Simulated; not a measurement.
# NaAgRb2Br6, LDA with spin-orbit coupling: a self-consistent calculation at fixed positions

Program: an electronic-structure code (development build), plane waves with its own PAW datasets. The cell is a known structure type with other elements put in, then strained and with its atoms displaced. It was generated, and needn't be a real material.

## Input

Lengths are in Å, energies in eV and positions fractional. Keys for the starting density, mixing and convergence are left out.

```yaml
crystal:
  lattice:
    - [0.087538, 5.649427, 5.477321]
    - [5.690616, 0.134789, 5.43007]
    - [5.622688, 5.534249, 0.202717]
  atoms:
    - { symbol: Na, position: [0.009188, 0.017242, 0.003701] }
    - { symbol: Ag, position: [0.52993, 0.469226, 0.500406] }
    - { symbol: Rb, position: [0.249128, 0.248722, 0.243678] }
    - { symbol: Rb, position: [0.73232, 0.753693, 0.77003] }
    - { symbol: Br, position: [0.24451, 0.759442, 0.237672] }
    - { symbol: Br, position: [0.272326, 0.7452, 0.737612] }
    - { symbol: Br, position: [0.759252, 0.243516, 0.72489] }
    - { symbol: Br, position: [0.741606, 0.238049, 0.266069] }
    - { symbol: Br, position: [0.240855, 0.252159, 0.759315] }
    - { symbol: Br, position: [0.743949, 0.777091, 0.228687] }
kpoints:
  mp_grid: { grid: [3, 3, 3], shift: [0.0, 0.5, 0.5] }
magnetization:
  noncollinear: true
  spin_orbit: true
scf:
  occupations: { method: fermi_dirac }
hamiltonian:
  pseudopotentials: { kind: paw_fr }
  xc: lda
basis:
  ecutwfc: 420
```

## Result

- Free energy: -31444.1223 eV per cell, -3144.4122 eV per atom (its zero depends on the PAW datasets)
- Energy extrapolated to zero smearing: -31443.9927 eV per cell
- Valence electrons: 88
- k-points at the start of the run: 14
- Spin: spinor wavefunctions, with every site's spin moment under 0.01 μB

Electrons near each atom are the smooth valence density's integral over a sphere (radii in Å: Na 1.40, Ag 1.40, Rb 1.40, Br 1.40). The spheres may overlap, only waves up to 11 Å⁻¹ are summed, and the values aren't ionic charges.

| Atom | Electrons |
|---|---|
| Na 1 | 8.50 |
| Ag 2 | 17.91 |
| Rb 3 | 7.41 |
| Rb 4 | 7.41 |
| Br 5 | 5.97 |
| Br 6 | 5.94 |
| Br 7 | 6.03 |
| Br 8 | 6.02 |
| Br 9 | 6.02 |
| Br 10 | 5.97 |

Long-wave Fourier components of the smooth valence density, as its integral over the cell times exp(-iG·r), in electrons:

| h k l | d, Å | Re | Im |
|---|---|---|---|
| 1 1 1 | 6.509 | -10.0 | -1.67 |
| 1 0 0 | 6.372 | -9.87 | 2.66 |
| 0 1 0 | 6.295 | -6.65 | -4.17 |
| 0 0 1 | 6.190 | -8.06 | -0.22 |
| 0 1 1 | 5.611 | 21.4 | 2.93 |
| 1 0 1 | 5.520 | 21.4 | -4.83 |
| 1 1 0 | 5.347 | 21.4 | -1.56 |
| 1 1 2 | 3.940 | 24.3 | -3.37 |
| 2 1 1 | 3.932 | 23.9 | -5.25 |
| 1 -1 0 | 3.930 | 23.3 | -2.40 |
| 1 2 1 | 3.927 | 23.7 | 1.83 |
| 1 0 -1 | 3.817 | 23.8 | -2.72 |
| 0 1 -1 | 3.755 | 23.8 | 5.13 |
| 1 2 2 | 3.408 | -6.21 | -5.07 |

This state isn't known to be the ground state.
